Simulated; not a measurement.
# K2Pt2S2, PBE: a self-consistent calculation at fixed positions

Program: an electronic-structure code (development build), plane waves with its own PAW datasets. The cell is a known structure type with other elements put in, then strained and with its atoms displaced. It was generated, and needn't be a real material.

## Input

Lengths are in Å, energies in eV and positions fractional. Keys for the starting density, mixing and convergence are left out.

```yaml
crystal:
  lattice:
    - [3.154573, 3.858888, -4.4e-05]
    - [3.156467, -3.860436, 0.00083]
    - [-0.00078, 0.00071, -6.269883]
  atoms:
    - { symbol: K, position: [0.378181, 0.625252, 0.759143] }
    - { symbol: K, position: [0.632655, 0.391611, 0.243302] }
    - { symbol: Pt, position: [0.978825, 0.001929, 0.00362] }
    - { symbol: Pt, position: [0.012324, 0.000361, 0.499193] }
    - { symbol: S, position: [0.807333, 0.214081, 0.745358] }
    - { symbol: S, position: [0.187571, 0.801794, 0.253796] }
kpoints:
  mp_grid: { grid: [4, 4, 3], shift: [0.0, 0.0, 0.0] }
magnetization:
  spin_polarized: false
scf:
  occupations: { method: gaussian, width: 0.0575 }
  lower_state_search: "off"
hamiltonian:
  pseudopotentials: { kind: paw }
  xc: pbe
basis:
  ecutwfc: 420
```

## Result

- Free energy: -29928.9562 eV per cell, -4988.1594 eV per atom (its zero depends on the PAW datasets)
- Energy extrapolated to zero smearing: -29928.9516 eV per cell
- Valence electrons: 66
- k-points at the start of the run: 26
- Spin: not polarised

Electrons near each atom are the smooth valence density's integral over a sphere (radii in Å: K 1.40, Pt 1.40, S 1.32). The spheres may overlap, only waves up to 11 Å⁻¹ are summed, and the values aren't ionic charges.

| Atom | Electrons |
|---|---|
| K 1 | 7.85 |
| K 2 | 7.86 |
| Pt 3 | 17.13 |
| Pt 4 | 17.21 |
| S 5 | 5.64 |
| S 6 | 5.77 |

Long-wave Fourier components of the smooth valence density, as its integral over the cell times exp(-iG·r), in electrons:

| h k l | d, Å | Re | Im |
|---|---|---|---|
| 0 0 1 | 6.270 | 0.49 | -0.44 |
| 0 1 0 | 4.887 | 21.7 | 0.21 |
| 1 0 0 | 4.885 | 23.0 | 1.21 |
| 1 -1 0 | 3.860 | 20.6 | 0.53 |
| 0 1 -1 | 3.855 | 0.66 | 0.27 |
| 0 1 1 | 3.854 | -1.66 | -0.30 |
| 1 0 -1 | 3.853 | -2.56 | 3.46 |
| 1 0 1 | 3.853 | 1.42 | 1.93 |
| 1 -1 1 | 3.287 | -14.2 | 1.90 |
| 1 -1 -1 | 3.287 | 14.3 | 3.46 |
| 1 1 0 | 3.155 | 38.4 | -0.63 |
| 0 0 2 | 3.135 | 6.50 | -0.26 |
| 1 1 -1 | 2.819 | 0.44 | 2.25 |
| 1 1 1 | 2.818 | 0.19 | 1.74 |

This state isn't known to be the ground state.
